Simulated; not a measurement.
# Rh6CaAs4, PBE: a self-consistent calculation at fixed positions

Program: an electronic-structure code (development build), plane waves with its own PAW datasets. The cell matches entry 1522255 of the Crystallography Open Database, at 0.981 times its volume per atom.

## Input

Lengths are in Å, energies in eV and positions fractional. Keys for the starting density, mixing and convergence are left out.

```yaml
crystal:
  lattice:
    - [7.154756, 0.0, 0.0]
    - [-3.577378, 6.196202, 0.0]
    - [0.0, 0.0, 3.730886]
  atoms:
    - { symbol: Rh, position: [0.535, 0.465, 0.0] }
    - { symbol: Rh, position: [0.93, 0.465, 0.0] }
    - { symbol: Rh, position: [0.535, 0.07, 0.0] }
    - { symbol: Ca, position: [0.0, 0.0, 0.0] }
    - { symbol: As, position: [0.812, 0.188, 0.5] }
    - { symbol: As, position: [0.376, 0.188, 0.5] }
    - { symbol: As, position: [0.812, 0.624, 0.5] }
    - { symbol: As, position: [0.3333, 0.6667, 0.0] }
    - { symbol: Rh, position: [0.2002, 0.7998, 0.5] }
    - { symbol: Rh, position: [0.5996, 0.7998, 0.5] }
    - { symbol: Rh, position: [0.2002, 0.4004, 0.5] }
kpoints:
  mp_grid: { grid: [3, 3, 5], shift: [0.0, 0.0, 0.5] }
magnetization:
  spin_polarized: false
scf:
  occupations: { method: fermi_dirac }
  lower_state_search: "off"
hamiltonian:
  pseudopotentials: { kind: paw }
  xc: pbe
basis:
  ecutwfc: 420
```

## Result

- Free energy: -59665.5934 eV per cell, -5424.1449 eV per atom (its zero depends on the PAW datasets)
- Energy extrapolated to zero smearing: -59665.5024 eV per cell
- Valence electrons: 172
- k-points at the start of the run: 12
- Spin: not polarised

Electrons near each atom are the smooth valence density's integral over a sphere (radii in Å: Rh 1.40, Ca 1.40, As 1.40). The spheres may overlap, only waves up to 11 Å⁻¹ are summed, and the values aren't ionic charges.

| Atom | Electrons |
|---|---|
| Rh 1 | 16.50 |
| Rh 2 | 16.50 |
| Rh 3 | 16.50 |
| Ca 4 | 8.61 |
| As 5 | 14.53 |
| As 6 | 14.53 |
| As 7 | 14.53 |
| As 8 | 14.78 |
| Rh 9 | 16.59 |
| Rh 10 | 16.59 |
| Rh 11 | 16.59 |

Long-wave Fourier components of the smooth valence density, as its integral over the cell times exp(-iG·r), in electrons:

| h k l | d, Å | Re | Im |
|---|---|---|---|
| 1 0 0 | 6.196 | -16.4 | -3.09 |
| 0 1 0 | 6.196 | -16.4 | 3.09 |
| 1 -1 0 | 6.196 | -16.4 | 3.09 |
| 0 0 1 | 3.731 | -16.1 | 0.00 |
| 1 1 0 | 3.577 | -6.39 | 0.00 |
| 2 -1 0 | 3.577 | -6.39 | 0.01 |
| 1 -2 0 | 3.577 | -6.39 | 0.01 |
| 0 1 1 | 3.196 | -9.48 | -3.59 |
| 0 1 -1 | 3.196 | -9.48 | -3.59 |
| 1 0 1 | 3.196 | -9.48 | 3.59 |
| 1 0 -1 | 3.196 | -9.48 | 3.59 |
| 1 -1 1 | 3.196 | -9.48 | -3.59 |
| 1 -1 -1 | 3.196 | -9.48 | -3.59 |
| 2 0 0 | 3.098 | -1.28 | 9.10 |

This state isn't known to be the ground state.
